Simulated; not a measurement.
# Ag3BO3, LDA: a self-consistent calculation at fixed positions

Program: an electronic-structure code (development build), plane waves with its own PAW datasets. The cell is a known structure type with other elements put in, at an estimated volume, with no exact symmetry. It was generated, and needn't be a real material.

## Input

Lengths are in Å, energies in eV and positions fractional. Keys for the starting density, mixing and convergence are left out.

```yaml
crystal:
  lattice:
    - [4.85657669, 2.78095711, 1.11447146]
    - [-4.86692458, 2.80076239, 1.10971054]
    - [0.01197817, -5.57847381, 1.1038826]
  atoms:
    - { symbol: Ag, position: [0.491864, 0.504159, 0.993484] }
    - { symbol: Ag, position: [9.4e-05, 0.500992, 0.499994] }
    - { symbol: Ag, position: [0.517142, 0.010796, 0.5171] }
    - { symbol: B, position: [0.007005, 0.009077, 0.006961] }
    - { symbol: O, position: [0.863931, 0.13274, 4.2e-05] }
    - { symbol: O, position: [0.00239, 0.855788, 0.134027] }
    - { symbol: O, position: [0.128966, 0.995494, 0.858078] }
kpoints:
  mp_grid: { grid: [6, 6, 6], shift: [0.0, 0.0, 0.0] }
magnetization:
  spin_polarized: false
scf:
  occupations: { method: fermi_dirac }
  lower_state_search: "off"
hamiltonian:
  pseudopotentials: { kind: paw }
  xc: lda
basis:
  ecutwfc: 420
```

## Result

- Free energy: -24187.8480 eV per cell, -3455.4069 eV per atom (its zero depends on the PAW datasets)
- Energy extrapolated to zero smearing: -24187.8363 eV per cell
- Valence electrons: 78
- k-points at the start of the run: 112
- Spin: not polarised

Electrons near each atom are the smooth valence density's integral over a sphere (radii in Å: Ag 1.40, B 1.15, O 0.95). The spheres may overlap, only waves up to 11 Å⁻¹ are summed, and the values aren't ionic charges.

| Atom | Electrons |
|---|---|
| Ag 1 | 18.06 |
| Ag 2 | 18.09 |
| Ag 3 | 18.10 |
| B 4 | 6.08 |
| O 5 | 5.91 |
| O 6 | 5.83 |
| O 7 | 5.88 |

Long-wave Fourier components of the smooth valence density, as its integral over the cell times exp(-iG·r), in electrons:

| h k l | d, Å | Re | Im |
|---|---|---|---|
| 1 -1 0 | 4.862 | -7.76 | -1.11 |
| 0 1 -1 | 4.848 | -7.74 | -2.43 |
| 1 0 -1 | 4.831 | -7.48 | 2.49 |
| 1 0 0 | 3.096 | -0.86 | 0.73 |
| 0 1 0 | 3.095 | -1.23 | -0.18 |
| 0 0 1 | 3.090 | -1.12 | 2.01 |
| 1 -2 1 | 2.808 | -13.8 | -2.15 |
| 2 -1 -1 | 2.798 | -13.6 | -0.91 |
| 1 1 -2 | 2.790 | -13.8 | -1.04 |
| 1 -1 1 | 2.611 | 37.4 | -0.03 |
| 1 1 -1 | 2.607 | 37.7 | -1.03 |
| 1 -1 -1 | 2.605 | 37.6 | 0.98 |
| 2 -2 0 | 2.431 | 27.2 | -7.38 |
| 0 2 -2 | 2.424 | 27.8 | -9.54 |

This state isn't known to be the ground state.
